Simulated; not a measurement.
# Fe2B4Ho4, PBE: a self-consistent calculation at fixed positions

Program: an electronic-structure code (development build), plane waves with its own PAW datasets. The cell is disordered. It was generated, and needn't be a real material.

## Input

Lengths are in Å, energies in eV and positions fractional. Keys for the starting density, mixing and convergence are left out.

```yaml
crystal:
  lattice:
    - [5.766221, 0.002283, -0.406005]
    - [0.361431, 4.343241, -0.395377]
    - [0.268518, 0.519705, 6.683957]
  atoms:
    - { symbol: Fe, position: [0.570939, 0.780327, 0.263854] }
    - { symbol: Fe, position: [0.670053, 0.268259, 0.145314] }
    - { symbol: B, position: [0.801981, 0.002638, 0.899892] }
    - { symbol: B, position: [0.796908, 0.004525, 0.467539] }
    - { symbol: B, position: [0.998618, 0.950753, 0.687721] }
    - { symbol: B, position: [0.204118, 0.496928, 0.778197] }
    - { symbol: Ho, position: [0.106003, 0.61081, 0.357895] }
    - { symbol: Ho, position: [0.404779, 0.036618, 0.614045] }
    - { symbol: Ho, position: [0.213842, 0.094876, 0.042504] }
    - { symbol: Ho, position: [0.779106, 0.489593, 0.705567] }
kpoints:
  mp_grid: { grid: [3, 4, 3], shift: [0.5, 0.0, 0.0] }
magnetization:
  spin_polarized: false
scf:
  occupations: { method: fermi_dirac }
  lower_state_search: "off"
hamiltonian:
  pseudopotentials: { kind: paw }
  xc: pbe
basis:
  ecutwfc: 420
```

## Result

- Free energy: -54848.6339 eV per cell, -5484.8634 eV per atom (its zero depends on the PAW datasets)
- Energy extrapolated to zero smearing: -54847.3978 eV per cell
- Valence electrons: 128
- k-points at the start of the run: 19
- Spin: not polarised

Electrons near each atom are the smooth valence density's integral over a sphere (radii in Å: Fe 1.40, B 1.15, Ho 1.40). The spheres may overlap, only waves up to 11 Å⁻¹ are summed, and the values aren't ionic charges.

| Atom | Electrons |
|---|---|
| Fe 1 | 15.70 |
| Fe 2 | 15.58 |
| B 3 | 2.69 |
| B 4 | 2.75 |
| B 5 | 2.89 |
| B 6 | 2.48 |
| Ho 7 | 19.09 |
| Ho 8 | 19.21 |
| Ho 9 | 19.10 |
| Ho 10 | 19.20 |

Long-wave Fourier components of the smooth valence density, as its integral over the cell times exp(-iG·r), in electrons:

| h k l | d, Å | Re | Im |
|---|---|---|---|
| 0 0 1 | 6.706 | -6.25 | -9.72 |
| 1 0 0 | 5.755 | -8.73 | -0.05 |
| 1 0 -1 | 4.432 | 6.77 | -3.57 |
| 0 1 0 | 4.359 | 5.71 | -3.23 |
| 1 0 1 | 4.306 | -4.04 | 2.33 |
| 0 1 -1 | 3.667 | -0.60 | -20.7 |
| 0 1 1 | 3.643 | 20.8 | -20.5 |
| 1 1 0 | 3.634 | -18.2 | -19.7 |
| 0 0 2 | 3.353 | -16.5 | -23.3 |
| 1 -1 0 | 3.335 | -22.0 | -26.2 |
| 1 1 -1 | 3.228 | -1.86 | -3.09 |
| 1 1 1 | 3.163 | 29.6 | -17.5 |
| 1 -1 -1 | 3.000 | -1.35 | -6.62 |
| 1 -1 1 | 2.973 | 40.0 | 2.05 |

This state isn't known to be the ground state.
